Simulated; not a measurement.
# NaLi5Sn4, r2SCAN: a self-consistent calculation at fixed positions

Program: an electronic-structure code (development build), plane waves with its own PAW datasets. The cell matches entry 7221391 of the Crystallography Open Database, at 0.986 times its volume per atom.

## Input

Lengths are in Å, energies in eV and positions fractional. Keys for the starting density, mixing and convergence are left out.

```yaml
crystal:
  lattice:
    - [4.68856, 0.0, 0.0]
    - [-2.34428, 4.060412, 0.0]
    - [-2.34428, 1.353471, 10.525199]
  atoms:
    - { symbol: Na, position: [0.499, 0.501, 0.497] }
    - { symbol: Li, position: [0.591, 0.409, 0.773] }
    - { symbol: Li, position: [0.939, 0.061, 0.817] }
    - { symbol: Sn, position: [0.7673, 0.2327, 0.3019] }
    - { symbol: Sn, position: [0.6785, 0.3215, 0.0355] }
    - { symbol: Li, position: [0.855, 0.145, 0.565] }
    - { symbol: Sn, position: [0.2213, 0.7787, 0.6639] }
    - { symbol: Li, position: [0.06, 0.94, 0.18] }
    - { symbol: Sn, position: [0.3137, 0.6863, 0.9411] }
    - { symbol: Li, position: [0.138, 0.862, 0.414] }
kpoints:
  mp_grid: { grid: [5, 5, 2], shift: [0.5, 0.5, 0.5] }
magnetization:
  spin_polarized: false
scf:
  occupations: { method: fermi_dirac }
  lower_state_search: "off"
hamiltonian:
  pseudopotentials: { kind: paw }
  xc: r2scan
basis:
  ecutwfc: 500
```

## Result

- Free energy: -26670.9739 eV per cell, -2667.0974 eV per atom (its zero depends on the PAW datasets)
- Energy extrapolated to zero smearing: -26670.9314 eV per cell
- Valence electrons: 80
- k-points at the start of the run: 15
- Spin: not polarised

Electrons near each atom are the smooth valence density's integral over a sphere (radii in Å: Na 1.40, Li 1.40, Sn 1.40). The spheres may overlap, only waves up to 11 Å⁻¹ are summed, and the values aren't ionic charges.

| Atom | Electrons |
|---|---|
| Na 1 | 8.35 |
| Li 2 | 2.71 |
| Li 3 | 2.61 |
| Sn 4 | 12.29 |
| Sn 5 | 12.35 |
| Li 6 | 2.75 |
| Sn 7 | 12.39 |
| Li 8 | 2.56 |
| Sn 9 | 12.32 |
| Li 10 | 2.78 |

Long-wave Fourier components of the smooth valence density, as the integral over the cell of the density times exp(-iG·r), in electrons:

| h k l | d, Å | Re | Im |
|---|---|---|---|
| 0 0 1 | 10.525 | 3.21 | 2.95 |
| 0 0 2 | 5.263 | 9.28 | 0.88 |
| 0 1 0 | 4.027 | -7.89 | -1.03 |
| 1 0 0 | 4.027 | -7.89 | 1.03 |
| 1 -1 -1 | 4.027 | -7.91 | -1.04 |
| 1 0 -1 | 3.932 | -21.8 | 3.87 |
| 1 -1 0 | 3.932 | -21.9 | -3.87 |
| 0 1 1 | 3.932 | -21.8 | -3.87 |
| 0 1 -1 | 3.611 | 15.4 | -0.40 |
| 1 0 1 | 3.611 | 15.4 | 0.40 |
| 1 -1 -2 | 3.611 | 15.5 | -0.39 |
| 0 0 3 | 3.508 | 16.4 | 5.89 |
| 0 1 2 | 3.415 | -10.8 | 0.42 |
| 1 0 -2 | 3.415 | -10.8 | -0.42 |

This state isn't known to be the ground state.
